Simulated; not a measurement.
# Bi2Ba2Cd2, PBE: a self-consistent calculation at fixed positions

Program: an electronic-structure code (development build), plane waves with its own PAW datasets. The cell is a known structure type with other elements put in, then strained and with its atoms displaced. It was generated, and needn't be a real material.

## Input

Lengths are in Å, energies in eV and positions fractional. Keys for the starting density, mixing and convergence are left out.

```yaml
crystal:
  lattice:
    - [2.497727, 4.440808, 0.056498]
    - [-2.418778, 4.395227, 0.101497]
    - [-0.083092, 0.168441, 9.289081]
  atoms:
    - { symbol: Bi, position: [0.292952, 0.362463, 0.748957] }
    - { symbol: Bi, position: [0.68375, 0.670521, 0.239632] }
    - { symbol: Ba, position: [0.35629, 0.324957, 0.253007] }
    - { symbol: Ba, position: [0.662729, 0.649771, 0.750688] }
    - { symbol: Cd, position: [0.012469, 0.031803, 0.011385] }
    - { symbol: Cd, position: [0.998628, 0.001124, 0.496846] }
kpoints:
  mp_grid: { grid: [4, 4, 2], shift: [0.5, 0.5, 0.5] }
magnetization:
  spin_polarized: false
scf:
  occupations: { method: fermi_dirac }
  lower_state_search: "off"
hamiltonian:
  pseudopotentials: { kind: paw }
  xc: pbe
basis:
  ecutwfc: 420
```

## Result

- Free energy: -53199.3048 eV per cell, -8866.5508 eV per atom (its zero depends on the PAW datasets)
- Energy extrapolated to zero smearing: -53199.2606 eV per cell
- Valence electrons: 90
- k-points at the start of the run: 16
- Spin: not polarised

Electrons near each atom are the smooth valence density's integral over a sphere (radii in Å: Bi 1.40, Ba 1.40, Cd 1.40). The spheres may overlap, only waves up to 11 Å⁻¹ are summed, and the values aren't ionic charges.

| Atom | Electrons |
|---|---|
| Bi 1 | 13.09 |
| Bi 2 | 13.09 |
| Ba 3 | 7.59 |
| Ba 4 | 7.60 |
| Cd 5 | 18.62 |
| Cd 6 | 18.62 |

Long-wave Fourier components of the smooth valence density, as its integral over the cell times exp(-iG·r), in electrons:

| h k l | d, Å | Re | Im |
|---|---|---|---|
| 0 0 1 | 9.283 | 0.65 | -1.70 |
| 0 0 2 | 4.642 | -1.65 | -3.03 |
| 1 1 0 | 4.415 | 14.7 | -4.16 |
| 1 0 0 | 4.329 | 18.8 | -1.27 |
| 0 1 0 | 4.261 | 14.2 | -2.54 |
| 1 1 1 | 4.045 | -8.41 | -5.77 |
| 1 1 -1 | 3.932 | 6.43 | -4.27 |
| 1 0 1 | 3.926 | 10.3 | -0.12 |
| 0 1 1 | 3.923 | 7.12 | -6.07 |
| 1 0 -1 | 3.921 | -10.8 | -1.06 |
| 0 1 -1 | 3.824 | -8.24 | 1.53 |
| 1 1 2 | 3.259 | 39.4 | -4.82 |
| 0 1 2 | 3.193 | 41.6 | -4.38 |
| 1 0 2 | 3.168 | 38.3 | -1.79 |

This state isn't known to be the ground state.
